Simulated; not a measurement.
# ReH3Hf2, a composed functional: a self-consistent calculation at fixed positions

Program: an electronic-structure code (development build), plane waves with its own PAW datasets. The cell is a crystal's, with a point defect. It was generated, and needn't be a real material.

## Input

Lengths are in Å, energies in eV and positions fractional. Keys for the starting density, mixing and convergence are left out.

```yaml
crystal:
  lattice:
    - [-0.126222, 3.417585, 3.366983]
    - [3.199549, 0.009008, 3.231754]
    - [3.140271, 3.223077, 0.068286]
  atoms:
    - { symbol: Re, position: [0.629364, 0.61121, 0.625273] }
    - { symbol: H, position: [0.099721, 0.625212, 0.622537] }
    - { symbol: H, position: [0.62511, 0.651082, 0.094877] }
    - { symbol: H, position: [0.625468, 0.104477, 0.636228] }
    - { symbol: Hf, position: [0.974417, 0.992976, 0.0136] }
    - { symbol: Hf, position: [0.228672, 0.251899, 0.267195] }
kpoints:
  mp_grid: { grid: [5, 5, 5], shift: [0.5, 0.5, 0.0] }
magnetization:
  spin_polarized: false
scf:
  occupations: { method: fermi_dirac }
  lower_state_search: "off"
hamiltonian:
  pseudopotentials: { kind: paw }
  xc: { exchange: { rpw86: 0.28, rpbe: 0.72 }, correlation: pbe }
basis:
  ecutwfc: 420
```

## Result

- Free energy: -42441.7201 eV per cell, -7073.6200 eV per atom (its zero depends on the PAW datasets)
- Energy extrapolated to zero smearing: -42441.6457 eV per cell
- Valence electrons: 70
- k-points at the start of the run: 63
- Spin: not polarised

Electrons near each atom are the smooth valence density's integral over a sphere (radii in Å: Re 1.40, H 0.66, Hf 1.40). The spheres may overlap, only waves up to 11 Å⁻¹ are summed, and the values aren't ionic charges.

| Atom | Electrons |
|---|---|
| Re 1 | 13.89 |
| H 2 | 0.54 |
| H 3 | 0.55 |
| H 4 | 0.55 |
| Hf 5 | 24.39 |
| Hf 6 | 24.36 |

Long-wave Fourier components of the smooth valence density, as its integral over the cell times exp(-iG·r), in electrons:

| h k l | d, Å | Re | Im |
|---|---|---|---|
| 1 0 0 | 3.951 | 15.0 | -8.52 |
| 1 1 1 | 3.753 | 24.7 | 28.0 |
| 0 1 0 | 3.741 | 11.4 | -11.7 |
| 0 0 1 | 3.653 | 9.91 | -13.4 |
| 1 0 1 | 3.307 | -0.63 | -7.54 |
| 1 1 0 | 3.260 | -0.03 | -6.80 |
| 0 1 1 | 3.229 | 0.85 | -6.77 |
| 2 1 1 | 2.396 | 22.9 | 5.94 |
| 1 -1 0 | 2.377 | 34.2 | 3.17 |
| 1 0 -1 | 2.315 | 32.7 | 6.74 |
| 1 2 1 | 2.274 | 22.5 | 1.42 |
| 0 1 -1 | 2.254 | 32.4 | 3.66 |
| 1 1 2 | 2.248 | 22.4 | -1.15 |
| 2 0 1 | 2.058 | 14.0 | 18.7 |

This state isn't known to be the ground state.
